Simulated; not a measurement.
# EuCu2S4K2, r2SCAN +U: a self-consistent calculation at fixed positions

Program: an electronic-structure code (development build), plane waves with its own PAW datasets. The cell is a known structure type with other elements put in, at an estimated volume. It was generated, and needn't be a real material.

## Input

Lengths are in Å, energies in eV and positions fractional. Keys for the starting density, mixing and convergence are left out.

```yaml
crystal:
  lattice:
    - [0.0, 4.0625581, 0.0]
    - [7.32693293, -2.03127855, 0.0]
    - [2.60483011, 0.0, -7.17659081]
  atoms:
    - { symbol: Eu, position: [0.0, 0.0, 0.0] }
    - { symbol: Cu, position: [0.31887, 0.63774, 0.9888] }
    - { symbol: Cu, position: [0.68113, 0.36226, 0.0112] }
    - { symbol: S, position: [0.4791, 0.9582, 0.7604] }
    - { symbol: S, position: [0.5209, 0.0418, 0.2396] }
    - { symbol: K, position: [0.13822, 0.27644, 0.4352] }
    - { symbol: K, position: [0.86178, 0.72356, 0.5648] }
    - { symbol: S, position: [0.2022, 0.4044, 0.8228] }
    - { symbol: S, position: [0.7978, 0.5956, 0.1772] }
kpoints:
  mp_grid: { grid: [5, 3, 3], shift: [0.0, 0.0, 0.5] }
magnetization:
  spin_polarized: true
scf:
  occupations: { method: fermi_dirac, width: 0.0283 }
hamiltonian:
  pseudopotentials: { kind: paw }
  xc: r2scan
  hubbard:
    projectors: all-electron-ortho-atomic
    sites:
      - { species: Cu, l: d, u_eff: 1.57 }
      - { species: Eu, l: f, u_eff: 3.77 }
total_charge: 1
basis:
  ecutwfc: 500
```

## Result

- Free energy: -28766.3282 eV per cell, -3196.2587 eV per atom (its zero depends on the PAW datasets)
- Energy extrapolated to zero smearing: -28766.3190 eV per cell
- Valence electrons: 96
- k-points at the start of the run: 23
- Spin: collinear
- Total spin moment of the cell: about 4.8 μB

Electrons near each atom are the smooth valence density's integral over a sphere (radii in Å: Eu 1.40, Cu 1.40, S 1.32, K 1.40). The spheres may overlap, only waves up to 11 Å⁻¹ are summed, and the values aren't ionic charges. The spin moments are the program's own, from other spheres that don't overlap.

| Atom | Electrons | Spin moment, μB |
|---|---|---|
| Eu 1 | 14.58 | 6.21 |
| Cu 2 | 18.40 | -0.21 |
| Cu 3 | 18.40 | -0.21 |
| S 4 | 5.25 | -0.20 |
| S 5 | 5.25 | -0.20 |
| K 6 | 7.82 | 0.00 |
| K 7 | 7.82 | 0.00 |
| S 8 | 5.27 | -0.19 |
| S 9 | 5.27 | -0.19 |

Long-wave Fourier components of the smooth valence density, as its integral over the cell times exp(-iG·r), in electrons:

| h k l | d, Å | Re | Im |
|---|---|---|---|
| 0 0 1 | 7.177 | 41.6 | 0.00 |
| 0 1 0 | 6.887 | -9.39 | 0.00 |
| 0 1 1 | 6.121 | -14.6 | 0.00 |
| 0 1 -1 | 4.291 | -4.57 | 0.00 |
| 1 0 0 | 3.897 | 0.80 | 0.00 |
| 1 -1 0 | 3.897 | 0.80 | 0.00 |
| 0 1 2 | 3.749 | -5.44 | 0.00 |
| 0 2 1 | 3.624 | 12.2 | 0.00 |
| 0 0 2 | 3.588 | 38.8 | 0.00 |
| 1 0 1 | 3.572 | -3.35 | 0.00 |
| 1 -1 -1 | 3.572 | -3.35 | 0.00 |
| 0 2 0 | 3.444 | 3.05 | 0.00 |
| 1 0 -1 | 3.294 | -13.0 | 0.00 |
| 1 -1 1 | 3.294 | -13.0 | 0.00 |

This state isn't known to be the ground state.
